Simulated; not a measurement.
# F6NbHf, r2SCAN: a self-consistent calculation at fixed positions

Program: an electronic-structure code (development build), plane waves with its own PAW datasets. The cell is a known structure type with other elements put in, then strained and with its atoms displaced. It was generated, and needn't be a real material.

## Input

Lengths are in Å, energies in eV and positions fractional. Keys for the starting density, mixing and convergence are left out.

```yaml
crystal:
  lattice:
    - [-0.076029, 4.191951, 4.197727]
    - [3.966282, 0.092865, 4.028832]
    - [4.057588, 4.114363, 0.001559]
  atoms:
    - { symbol: F, position: [0.235769, 0.222311, 0.766666] }
    - { symbol: F, position: [0.741436, 0.777421, 0.266753] }
    - { symbol: F, position: [0.766937, 0.243807, 0.24159] }
    - { symbol: F, position: [0.23315, 0.745555, 0.772173] }
    - { symbol: F, position: [0.248496, 0.781143, 0.212344] }
    - { symbol: F, position: [0.780463, 0.225425, 0.757271] }
    - { symbol: Nb, position: [0.524339, 0.532423, 0.501945] }
    - { symbol: Hf, position: [0.009385, 0.995248, 0.996389] }
kpoints:
  mp_grid: { grid: [4, 4, 4], shift: [0.0, 0.5, 0.0] }
magnetization:
  spin_polarized: false
scf:
  occupations: { method: fermi_dirac }
  lower_state_search: "off"
hamiltonian:
  pseudopotentials: { kind: paw }
  xc: r2scan
basis:
  ecutwfc: 500
```

## Result

- Free energy: -25161.6669 eV per cell, -3145.2084 eV per atom (its zero depends on the PAW datasets)
- Energy extrapolated to zero smearing: -25161.5180 eV per cell
- Valence electrons: 81
- k-points at the start of the run: 32
- Spin: not polarised

Electrons near each atom are the smooth valence density's integral over a sphere (radii in Å: F 0.96, Nb 1.40, Hf 1.40). The spheres may overlap, only waves up to 11 Å⁻¹ are summed, and the values aren't ionic charges.

| Atom | Electrons |
|---|---|
| F 1 | 6.83 |
| F 2 | 6.87 |
| F 3 | 6.79 |
| F 4 | 6.87 |
| F 5 | 6.83 |
| F 6 | 6.84 |
| Nb 7 | 11.59 |
| Hf 8 | 25.17 |

Long-wave Fourier components of the smooth valence density, as its integral over the cell times exp(-iG·r), in electrons:

| h k l | d, Å | Re | Im |
|---|---|---|---|
| 1 0 0 | 4.845 | 14.7 | 0.11 |
| 0 0 1 | 4.726 | 14.8 | 0.71 |
| 1 1 1 | 4.726 | 15.6 | 3.10 |
| 0 1 0 | 4.586 | 16.4 | 2.42 |
| 1 1 0 | 4.107 | 41.1 | -5.57 |
| 1 0 1 | 4.104 | 41.6 | -3.19 |
| 0 1 1 | 4.047 | 40.8 | -1.05 |
| 2 1 1 | 2.965 | 12.5 | -3.93 |
| 1 0 -1 | 2.944 | 13.1 | -6.76 |
| 1 1 2 | 2.889 | 12.2 | -3.90 |
| 1 -1 0 | 2.874 | 13.0 | 0.68 |
| 0 1 -1 | 2.845 | 13.2 | -0.25 |
| 1 2 1 | 2.825 | 12.1 | -3.45 |
| 2 1 0 | 2.530 | 10.7 | 1.15 |

This state isn't known to be the ground state.
